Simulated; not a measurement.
# Ni2LiFe, r2SCAN with spin-orbit coupling: a self-consistent calculation at fixed positions

Program: an electronic-structure code (development build), plane waves with its own PAW datasets. The cell is a known structure type with other elements put in, at an estimated volume. It was generated, and needn't be a real material.

## Input

Lengths are in Å, energies in eV and positions fractional. Keys for the starting density, mixing and convergence are left out.

```yaml
crystal:
  lattice:
    - [3.156818, 0.0, 0.0]
    - [-1.578409, 2.733885, 0.0]
    - [0.0, -1.822586, 5.234562]
  atoms:
    - { symbol: Ni, position: [0.2416, 0.4832, 0.7248], spin: 2, spin_axis: [1.0, 0.0, 0.0] }
    - { symbol: Ni, position: [0.7584, 0.5168, 0.2752], spin: 2, spin_axis: [1.0, 0.0, 0.0] }
    - { symbol: Li, position: [0.0, 0.0, 0.0] }
    - { symbol: Fe, position: [0.5, 0.0, 0.5], spin: 4, spin_axis: [1.0, 0.0, 0.0] }
kpoints:
  mp_grid: { grid: [7, 7, 4], shift: [0.0, 0.0, 0.5] }
magnetization:
  noncollinear: true
  spin_orbit: true
scf:
  occupations: { method: fermi_dirac }
hamiltonian:
  pseudopotentials: { kind: paw_fr }
  xc: r2scan
basis:
  ecutwfc: 500
```

## Result

- Free energy: -16374.5717 eV per cell, -4093.6429 eV per atom (its zero depends on the PAW datasets)
- Energy extrapolated to zero smearing: -16374.5437 eV per cell
- Valence electrons: 55
- k-points at the start of the run: 56
- Spin: spinor wavefunctions
- Total spin moment of the cell: about (4.3, 0.0, 0.0) μB

Electrons near each atom are the smooth valence density's integral over a sphere (radii in Å: Ni 1.38, Li 1.40, Fe 1.40). The spheres may overlap, only waves up to 11 Å⁻¹ are summed, and the values aren't ionic charges. The spin moments are the program's own, under a smooth weight round each atom that overlaps its neighbours', so an atom can show some of a neighbour's spin and they needn't add up to the total.

| Atom | Electrons | Spin moment (x, y, z), μB |
|---|---|---|
| Ni 1 | 18.04 | 0.84, 0.00, 0.00 |
| Ni 2 | 18.04 | 0.84, 0.00, 0.00 |
| Li 3 | 3.33 | 0.02, 0.00, 0.00 |
| Fe 4 | 16.48 | 2.83, 0.00, 0.00 |

Long-wave Fourier components of the smooth valence density, as its integral over the cell times exp(-iG·r), in electrons:

| h k l | d, Å | Re | Im |
|---|---|---|---|
| 0 0 1 | 5.235 | -16.8 | 0.00 |
| 1 0 0 | 2.693 | -7.55 | 0.00 |
| 1 -1 0 | 2.693 | -7.55 | 0.00 |
| 0 1 -1 | 2.693 | -7.55 | 0.00 |
| 0 0 2 | 2.617 | -11.9 | 0.00 |
| 0 1 0 | 2.582 | -12.9 | 0.00 |
| 1 0 -1 | 2.582 | -12.9 | 0.00 |
| 1 -1 1 | 2.582 | -12.9 | 0.00 |
| 1 0 1 | 2.244 | 33.2 | 0.00 |
| 1 -1 -1 | 2.244 | 33.2 | 0.00 |
| 0 1 -2 | 2.244 | 33.2 | 0.00 |
| 0 1 1 | 2.062 | -1.42 | 0.00 |
| 1 0 -2 | 2.062 | -1.42 | 0.00 |
| 1 -1 2 | 2.062 | -1.42 | 0.00 |

This state isn't known to be the ground state.
